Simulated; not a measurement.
# CdTlSe2, PBE: a self-consistent calculation at fixed positions

Program: an electronic-structure code (development build), plane waves with its own PAW datasets. The cell is a known structure type with other elements put in, then strained and with its atoms displaced. It was generated, and needn't be a real material.

## Input

Lengths are in Å, energies in eV and positions fractional. Keys for the starting density, mixing and convergence are left out.

```yaml
crystal:
  lattice:
    - [1.896063, 3.250928, 0.024266]
    - [-1.920314, 3.264929, 0.00796]
    - [0.030464, 0.034761, 7.030577]
  atoms:
    - { symbol: Cd, position: [0.980655, 0.039879, 0.98264] }
    - { symbol: Tl, position: [0.005936, 0.005536, 0.496233] }
    - { symbol: Se, position: [0.325187, 0.355919, 0.236256] }
    - { symbol: Se, position: [0.68654, 0.720249, 0.762827] }
kpoints:
  mp_grid: { grid: [6, 5, 3], shift: [0.5, 0.0, 0.0] }
magnetization:
  spin_polarized: false
scf:
  occupations: { method: methfessel_paxton, width: 0.0831 }
  lower_state_search: "off"
hamiltonian:
  pseudopotentials: { kind: paw }
  xc: pbe
basis:
  ecutwfc: 420
```

## Result

- Free energy: -30637.3490 eV per cell, -7659.3372 eV per atom (its zero depends on the PAW datasets)
- Energy extrapolated to zero smearing: -30637.3489 eV per cell
- Valence electrons: 65
- k-points at the start of the run: 45
- Spin: not polarised

Electrons near each atom are the smooth valence density's integral over a sphere (radii in Å: Cd 1.40, Tl 1.40, Se 1.40). The spheres may overlap, only waves up to 11 Å⁻¹ are summed, and the values aren't ionic charges.

| Atom | Electrons |
|---|---|
| Cd 1 | 18.79 |
| Tl 2 | 11.32 |
| Se 3 | 15.06 |
| Se 4 | 15.16 |

Long-wave Fourier components of the smooth valence density, as its integral over the cell times exp(-iG·r), in electrons:

| h k l | d, Å | Re | Im |
|---|---|---|---|
| 0 0 1 | 7.030 | 9.38 | 1.72 |
| 0 0 2 | 3.515 | -1.25 | 3.44 |
| 0 1 0 | 3.304 | 12.2 | -1.55 |
| 1 0 0 | 3.282 | 12.0 | 1.81 |
| 1 1 0 | 3.258 | 7.14 | 1.69 |
| 0 1 -1 | 2.993 | 24.1 | -8.87 |
| 1 0 1 | 2.988 | -14.2 | 3.87 |
| 0 1 1 | 2.987 | -13.5 | 3.00 |
| 1 1 1 | 2.967 | 21.1 | -4.03 |
| 1 0 -1 | 2.960 | 25.2 | -0.16 |
| 1 1 -1 | 2.945 | -10.6 | 2.34 |
| 1 0 2 | 2.414 | 20.9 | 3.67 |
| 0 1 -2 | 2.410 | 25.3 | -8.06 |
| 0 1 2 | 2.404 | 21.1 | -1.40 |

This state isn't known to be the ground state.
